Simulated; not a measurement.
# PbOs2Be2, PBE0: a self-consistent calculation at fixed positions

Program: an electronic-structure code (development build), plane waves with its own PAW datasets. The cell is a known structure type with other elements put in, then strained and with its atoms displaced. It was generated, and needn't be a real material.

## Input

Lengths are in Å, energies in eV and positions fractional. Keys for the starting density, mixing and convergence are left out.

```yaml
crystal:
  lattice:
    - [1.633651, 2.907404, -0.022442]
    - [-1.662354, 2.923976, -0.105769]
    - [0.143461, -0.127441, 6.236365]
  atoms:
    - { symbol: Pb, position: [0.00901, 0.994932, 0.999077] }
    - { symbol: Os, position: [0.332616, 0.337649, 0.277504], spin: -2.0 }
    - { symbol: Os, position: [0.656583, 0.673805, 0.726093], spin: 2.0 }
    - { symbol: Be, position: [0.329605, 0.342697, 0.62208] }
    - { symbol: Be, position: [0.665479, 0.665173, 0.379999] }
kpoints:
  mp_grid: { grid: [6, 6, 3], shift: [0, 0, 0] }
magnetization:
  spin_polarized: true
scf:
  occupations: { method: gaussian, width: 0.0531 }
hamiltonian:
  pseudopotentials: { kind: paw }
  xc: pbe0
basis:
  ecutwfc: 420
```

## Result

- Free energy: -34850.8326 eV per cell, -6970.1665 eV per atom (its zero depends on the PAW datasets)
- Energy extrapolated to zero smearing: -34850.8326 eV per cell
- Valence electrons: 50
- k-points at the start of the run: 56
- Spin: collinear, with every site's spin moment under 0.01 μB

Electrons near each atom are the smooth valence density's integral over a sphere (radii in Å: Pb 1.40, Os 1.40, Be 1.31). The spheres may overlap, only waves up to 11 Å⁻¹ are summed, and the values aren't ionic charges.

| Atom | Electrons |
|---|---|
| Pb 1 | 12.72 |
| Os 2 | 15.59 |
| Os 3 | 15.63 |
| Be 4 | 3.85 |
| Be 5 | 3.86 |

Long-wave Fourier components of the smooth valence density, as its integral over the cell times exp(-iG·r), in electrons:

| h k l | d, Å | Re | Im |
|---|---|---|---|
| 0 0 1 | 6.226 | 5.04 | 0.14 |
| 0 0 2 | 3.113 | -10.2 | 0.50 |
| 1 1 0 | 2.914 | -1.93 | -0.16 |
| 0 1 0 | 2.877 | -2.13 | 0.56 |
| 1 0 0 | 2.857 | -2.66 | -0.72 |
| 1 1 -1 | 2.683 | -5.27 | -0.33 |
| 0 1 -1 | 2.677 | 21.5 | -0.20 |
| 1 0 1 | 2.617 | -4.65 | -0.60 |
| 1 1 1 | 2.597 | 20.6 | -0.31 |
| 1 0 -1 | 2.576 | 20.2 | 0.26 |
| 0 1 1 | 2.552 | -4.89 | 0.78 |
| 0 1 -2 | 2.182 | 7.65 | 0.06 |
| 1 1 -2 | 2.173 | 13.4 | 0.01 |
| 1 0 2 | 2.127 | 13.3 | -0.12 |

This state isn't known to be the ground state.
